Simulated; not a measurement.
# Ga4Cl2Cd2Bi2, r2SCAN: a self-consistent calculation at fixed positions

Program: an electronic-structure code (development build), plane waves with its own PAW datasets. The cell is a known structure type with other elements put in, at an estimated volume. It was generated, and needn't be a real material.

## Input

Lengths are in Å, energies in eV and positions fractional. Keys for the starting density, mixing and convergence are left out.

```yaml
crystal:
  lattice:
    - [7.965267, 0.0, 0.0]
    - [0.0, 4.345636, 0.0]
    - [-1.271306, 0.0, 6.232492]
  atoms:
    - { symbol: Ga, position: [0.864, 0.25, 0.513] }
    - { symbol: Ga, position: [0.136, 0.75, 0.487] }
    - { symbol: Ga, position: [0.4, 0.25, 0.555] }
    - { symbol: Ga, position: [0.6, 0.75, 0.445] }
    - { symbol: Cl, position: [0.8182, 0.75, 0.036] }
    - { symbol: Cl, position: [0.1818, 0.25, 0.964] }
    - { symbol: Cd, position: [0.9092, 0.75, 0.6637] }
    - { symbol: Cd, position: [0.0908, 0.25, 0.3363] }
    - { symbol: Bi, position: [0.5954, 0.25, 0.3101] }
    - { symbol: Bi, position: [0.4046, 0.75, 0.6899] }
kpoints:
  mp_grid: { grid: [3, 4, 3], shift: [0.0, 0.5, 0.0] }
magnetization:
  spin_polarized: false
scf:
  occupations: { method: fermi_dirac }
  lower_state_search: "off"
hamiltonian:
  pseudopotentials: { kind: paw }
  xc: r2scan
basis:
  ecutwfc: 500
```

## Result

- Free energy: -58676.8543 eV per cell, -5867.6854 eV per atom (its zero depends on the PAW datasets)
- Energy extrapolated to zero smearing: -58676.8090 eV per cell
- Valence electrons: 136
- k-points at the start of the run: 10
- Spin: not polarised

Electrons near each atom are the smooth valence density's integral over a sphere (radii in Å: Ga 1.40, Cl 1.28, Cd 1.40, Bi 1.40). The spheres may overlap, only waves up to 11 Å⁻¹ are summed, and the values aren't ionic charges.

| Atom | Electrons |
|---|---|
| Ga 1 | 12.81 |
| Ga 2 | 12.81 |
| Ga 3 | 12.81 |
| Ga 4 | 12.81 |
| Cl 5 | 6.20 |
| Cl 6 | 6.20 |
| Cd 7 | 19.13 |
| Cd 8 | 19.13 |
| Bi 9 | 13.50 |
| Bi 10 | 13.50 |

Long-wave Fourier components of the smooth valence density, as its integral over the cell times exp(-iG·r), in electrons:

| h k l | d, Å | Re | Im |
|---|---|---|---|
| 1 0 0 | 7.805 | 10.9 | 0.00 |
| 0 0 1 | 6.232 | -61.4 | 0.00 |
| 1 0 -1 | 5.428 | -2.72 | 0.00 |
| 1 0 1 | 4.455 | 0.23 | 0.00 |
| 2 0 0 | 3.902 | 17.6 | 0.00 |
| 1 1 0 | 3.797 | -10.5 | 0.00 |
| 1 -1 0 | 3.797 | 10.5 | 0.00 |
| 2 0 -1 | 3.652 | 28.5 | 0.00 |
| 0 1 1 | 3.565 | -32.5 | 0.00 |
| 0 1 -1 | 3.565 | 32.5 | 0.00 |
| 1 1 -1 | 3.392 | 3.74 | 0.00 |
| 1 -1 -1 | 3.392 | -3.74 | 0.00 |
| 1 0 -2 | 3.116 | -2.62 | 0.00 |
| 0 0 2 | 3.116 | 14.9 | 0.00 |

This state isn't known to be the ground state.
